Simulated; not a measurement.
# Ba2BO6Fe, PBE0: a self-consistent calculation at fixed positions

Program: an electronic-structure code (development build), plane waves with its own PAW datasets. The cell is a known structure type with other elements put in, at an estimated volume. It was generated, and needn't be a real material.

## Input

Lengths are in Å, energies in eV and positions fractional. Keys for the starting density, mixing and convergence are left out.

```yaml
crystal:
  lattice:
    - [0.0, 3.946914, 3.946914]
    - [3.946914, 0.0, 3.946914]
    - [3.946914, 3.946914, 0.0]
  atoms:
    - { symbol: Ba, position: [0.25, 0.25, 0.25] }
    - { symbol: Ba, position: [0.75, 0.75, 0.75] }
    - { symbol: B, position: [0.0, 0.0, 0.0] }
    - { symbol: O, position: [0.7682, 0.2318, 0.2318] }
    - { symbol: O, position: [0.2318, 0.7682, 0.2318] }
    - { symbol: O, position: [0.2318, 0.7682, 0.7682] }
    - { symbol: O, position: [0.7682, 0.2318, 0.7682] }
    - { symbol: O, position: [0.2318, 0.2318, 0.7682] }
    - { symbol: O, position: [0.7682, 0.7682, 0.2318] }
    - { symbol: Fe, position: [0.5, 0.5, 0.5] }
kpoints:
  mp_grid: { grid: [2, 2, 2], shift: [0, 0, 0] }
magnetization:
  spin_polarized: false
scf:
  occupations: { method: fermi_dirac }
hamiltonian:
  pseudopotentials: { kind: paw }
  xc: pbe0
basis:
  ecutwfc: 420
```

## Result

The hybrid ran on the mesh above. Its free energy and density were then corrected to a 4×4×4 mesh, by adding the change that a PBE run showed between the two meshes.

- Free energy: -19941.2227 eV per cell, -1994.1223 eV per atom (its zero depends on the PAW datasets)
- Valence electrons: 75
- k-points at the start of the run: 3
- Spin: not polarised

Electrons near each atom are the smooth valence density's integral over a sphere (radii in Å: Ba 1.40, B 1.15, O 0.95, Fe 1.40). The spheres may overlap, only waves up to 11 Å⁻¹ are summed, and the values aren't ionic charges.

| Atom | Electrons |
|---|---|
| Ba 1 | 7.43 |
| Ba 2 | 7.43 |
| B 3 | 2.57 |
| O 4 | 5.58 |
| O 5 | 5.58 |
| O 6 | 5.58 |
| O 7 | 5.58 |
| O 8 | 5.58 |
| O 9 | 5.58 |
| Fe 10 | 15.47 |

Long-wave Fourier components of the smooth valence density, as its integral over the cell times exp(-iG·r), in electrons:

| h k l | d, Å | Re | Im |
|---|---|---|---|
| 0 0 1 | 4.558 | -7.92 | 0.00 |
| 0 1 0 | 4.558 | -7.92 | 0.00 |
| 1 0 0 | 4.558 | -7.92 | 0.00 |
| 1 1 1 | 4.558 | -7.92 | 0.00 |
| 0 1 1 | 3.947 | 14.4 | 0.00 |
| 1 0 1 | 3.947 | 14.4 | 0.00 |
| 1 1 0 | 3.947 | 14.4 | 0.00 |
| 0 1 -1 | 2.791 | 9.53 | 0.00 |
| 1 0 -1 | 2.791 | 9.53 | 0.00 |
| 1 1 2 | 2.791 | 9.53 | 0.00 |
| 1 2 1 | 2.791 | 9.53 | 0.00 |
| 1 -1 0 | 2.791 | 9.53 | 0.00 |
| 2 1 1 | 2.791 | 9.53 | 0.00 |
| 0 1 2 | 2.380 | -9.94 | 0.00 |

This state isn't known to be the ground state.
